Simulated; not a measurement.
# CrC, revPBE: a self-consistent calculation at fixed positions

Program: an electronic-structure code (development build), plane waves with its own PAW datasets. The cell is a known structure type with other elements put in, at an estimated volume. It was generated, and needn't be a real material.

## Input

Lengths are in Å, energies in eV and positions fractional. Keys for the starting density, mixing and convergence are left out.

```yaml
crystal:
  lattice:
    - [0.0, 2.039833, 2.039833]
    - [2.039833, 0.0, 2.039833]
    - [2.039833, 2.039833, 0.0]
  atoms:
    - { symbol: Cr, position: [0.0, 0.0, 0.0] }
    - { symbol: C, position: [0.5, 0.5, 0.5] }
kpoints:
  mp_grid: { grid: [8, 8, 8], shift: [0.0, 0.0, 0.0] }
magnetization:
  spin_polarized: false
scf:
  occupations: { method: gaussian, width: 0.0256 }
  lower_state_search: "off"
hamiltonian:
  pseudopotentials: { kind: paw }
  xc: revpbe
basis:
  ecutwfc: 420
```

## Result

- Free energy: -3632.4318 eV per cell, -1816.2159 eV per atom (its zero depends on the PAW datasets)
- Energy extrapolated to zero smearing: -3632.4311 eV per cell
- Valence electrons: 18
- k-points at the start of the run: 29
- Spin: not polarised

Electrons near each atom are the smooth valence density's integral over a sphere (radii in Å: Cr 1.40, C 1.06). The spheres may overlap, only waves up to 11 Å⁻¹ are summed, and the values aren't ionic charges.

| Atom | Electrons |
|---|---|
| Cr 1 | 14.45 |
| C 2 | 4.04 |

Long-wave Fourier components of the smooth valence density, as its integral over the cell times exp(-iG·r), in electrons:

| h k l | d, Å | Re | Im |
|---|---|---|---|
| 0 0 1 | 2.355 | 6.04 | 0.00 |
| 0 1 0 | 2.355 | 6.04 | 0.00 |
| 1 0 0 | 2.355 | 6.04 | 0.00 |
| 1 1 1 | 2.355 | 6.04 | 0.00 |
| 0 1 1 | 2.040 | 7.96 | 0.00 |
| 1 0 1 | 2.040 | 7.96 | 0.00 |
| 1 1 0 | 2.040 | 7.96 | 0.00 |
| 1 2 1 | 1.442 | 4.51 | 0.00 |
| 2 1 1 | 1.442 | 4.51 | 0.00 |
| 0 1 -1 | 1.442 | 4.51 | 0.00 |
| 1 0 -1 | 1.442 | 4.51 | 0.00 |
| 1 1 2 | 1.442 | 4.51 | 0.00 |
| 1 -1 0 | 1.442 | 4.51 | 0.00 |
| 1 1 -1 | 1.230 | 2.87 | 0.00 |

This state isn't known to be the ground state.
